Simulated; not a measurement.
# Cr6Os2, r2SCAN: a self-consistent calculation at fixed positions

Program: an electronic-structure code (development build), plane waves with its own PAW datasets. The cell is a crystal's, with a point defect. It was generated, and needn't be a real material.

## Input

Lengths are in Å, energies in eV and positions fractional. Keys for the starting density, mixing and convergence are left out.

```yaml
crystal:
  lattice:
    - [4.75093, 0.065492, 0.049721]
    - [0.065492, 4.798407, 0.051871]
    - [0.049721, 0.051871, 4.806383]
  atoms:
    - { symbol: Cr, position: [0.247467, 0.972616, 0.5114] }
    - { symbol: Cr, position: [0.513111, 0.724435, 0.048328] }
    - { symbol: Os, position: [0.768154, 0.04124, 0.524691] }
    - { symbol: Cr, position: [0.484763, 0.288867, 0.994836] }
    - { symbol: Cr, position: [0.975013, 0.458827, 0.794509] }
    - { symbol: Cr, position: [0.016033, 0.534812, 0.242341] }
    - { symbol: Cr, position: [0.987791, 0.008832, 0.004831] }
    - { symbol: Os, position: [0.521761, 0.526913, 0.49043] }
kpoints:
  mp_grid: { grid: [4, 4, 4], shift: [0.5, 0.0, 0.5] }
magnetization:
  spin_polarized: false
scf:
  occupations: { method: fermi_dirac }
  lower_state_search: "off"
hamiltonian:
  pseudopotentials: { kind: paw }
  xc: r2scan
basis:
  ecutwfc: 500
```

## Result

- Free energy: -43087.2227 eV per cell, -5385.9028 eV per atom (its zero depends on the PAW datasets)
- Energy extrapolated to zero smearing: -43087.0784 eV per cell
- Valence electrons: 116
- k-points at the start of the run: 32
- Spin: not polarised

Electrons near each atom are the smooth valence density's integral over a sphere (radii in Å: Cr 1.40, Os 1.40). The spheres may overlap, only waves up to 11 Å⁻¹ are summed, and the values aren't ionic charges.

| Atom | Electrons |
|---|---|
| Cr 1 | 13.78 |
| Cr 2 | 13.94 |
| Os 3 | 15.07 |
| Cr 4 | 13.76 |
| Cr 5 | 13.79 |
| Cr 6 | 13.74 |
| Cr 7 | 13.69 |
| Os 8 | 15.15 |

Long-wave Fourier components of the smooth valence density, as the integral over the cell of the density times exp(-iG·r), in electrons:

| h k l | d, Å | Re | Im |
|---|---|---|---|
| 0 0 1 | 4.805 | 1.79 | -1.92 |
| 0 1 0 | 4.796 | -4.52 | -0.01 |
| 1 0 0 | 4.749 | 0.77 | 3.87 |
| 0 1 1 | 3.431 | 1.61 | 1.12 |
| 1 1 0 | 3.421 | 9.02 | -4.36 |
| 1 0 1 | 3.413 | -0.57 | 2.46 |
| 0 1 -1 | 3.359 | -15.1 | -5.74 |
| 1 0 -1 | 3.344 | 5.34 | -2.98 |
| 1 -1 0 | 3.330 | 2.84 | 1.81 |
| 1 1 1 | 2.827 | -1.97 | 3.48 |
| 1 1 -1 | 2.748 | -6.90 | 2.90 |
| 1 -1 -1 | 2.737 | 4.83 | 2.86 |
| 1 -1 1 | 2.736 | 5.47 | 0.32 |
| 0 0 2 | 2.402 | 28.9 | -3.44 |

This state isn't known to be the ground state. Spin polarisation was switched off, and a magnetic state may lie much lower.
